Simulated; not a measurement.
# Re2Li4B6, a composed functional: a self-consistent calculation at fixed positions

Program: an electronic-structure code (development build), plane waves with its own PAW datasets. The cell is a known structure type with other elements put in, at an estimated volume. It was generated, and needn't be a real material.

## Input

Lengths are in Å, energies in eV and positions fractional. Keys for the starting density, mixing and convergence are left out.

```yaml
crystal:
  lattice:
    - [4.896817, 0.0, 0.0]
    - [-2.448408, 4.240769, 0.0]
    - [-2.448408, 1.413586, 4.855671]
  atoms:
    - { symbol: Re, position: [0.0, 0.0, 0.0] }
    - { symbol: Re, position: [0.5, 0.5, 0.5] }
    - { symbol: Li, position: [0.312, 0.688, 0.936] }
    - { symbol: Li, position: [0.812, 0.188, 0.436] }
    - { symbol: Li, position: [0.169, 0.831, 0.507] }
    - { symbol: Li, position: [0.669, 0.331, 0.007] }
    - { symbol: B, position: [0.8971, 0.7369, 0.7653] }
    - { symbol: B, position: [0.2631, 0.3949, 0.7653] }
    - { symbol: B, position: [0.6051, 0.1029, 0.7653] }
    - { symbol: B, position: [0.7631, 0.6029, 0.2653] }
    - { symbol: B, position: [0.1051, 0.2369, 0.2653] }
    - { symbol: B, position: [0.3971, 0.8949, 0.2653] }
kpoints:
  mp_grid: { grid: [5, 5, 4], shift: [0.0, 0.0, 0.0] }
magnetization:
  spin_polarized: false
scf:
  occupations: { method: fermi_dirac }
  lower_state_search: "off"
hamiltonian:
  pseudopotentials: { kind: paw }
  xc: { exchange: r2scan, correlation: pbesol }
basis:
  ecutwfc: 500
```

## Result

- Free energy: -23538.6686 eV per cell, -1961.5557 eV per atom (its zero depends on the PAW datasets)
- Energy extrapolated to zero smearing: -23538.6204 eV per cell
- Valence electrons: 60
- k-points at the start of the run: 33
- Spin: not polarised

Electrons near each atom are the smooth valence density's integral over a sphere (radii in Å: Re 1.40, Li 1.40, B 1.15). The spheres may overlap, only waves up to 11 Å⁻¹ are summed, and the values aren't ionic charges.

| Atom | Electrons |
|---|---|
| Re 1 | 14.95 |
| Re 2 | 14.95 |
| Li 3 | 4.16 |
| Li 4 | 4.16 |
| Li 5 | 4.40 |
| Li 6 | 4.40 |
| B 7 | 3.19 |
| B 8 | 3.19 |
| B 9 | 3.19 |
| B 10 | 3.19 |
| B 11 | 3.19 |
| B 12 | 3.19 |

Long-wave Fourier components of the smooth valence density, as its integral over the cell times exp(-iG·r), in electrons:

| h k l | d, Å | Re | Im |
|---|---|---|---|
| 0 1 1 | 3.665 | 15.4 | -0.98 |
| 1 0 -1 | 3.665 | 15.4 | 0.98 |
| 1 -1 0 | 3.665 | 15.4 | -0.98 |
| 0 1 -1 | 2.763 | 13.0 | 0.51 |
| 1 0 1 | 2.763 | 13.0 | -0.51 |
| 1 -1 -2 | 2.763 | 13.0 | 0.51 |
| 1 1 0 | 2.448 | 16.9 | 0.00 |
| 1 -2 -1 | 2.448 | 16.9 | 0.00 |
| 2 -1 -1 | 2.448 | 16.9 | 0.00 |
| 0 0 2 | 2.428 | 13.0 | 3.22 |
| 1 1 1 | 2.186 | -3.43 | 0.41 |
| 1 1 -1 | 2.186 | 3.43 | 0.41 |
| 1 -2 -2 | 2.186 | 3.43 | 0.41 |
| 1 -2 0 | 2.186 | -3.43 | 0.41 |

This state isn't known to be the ground state.
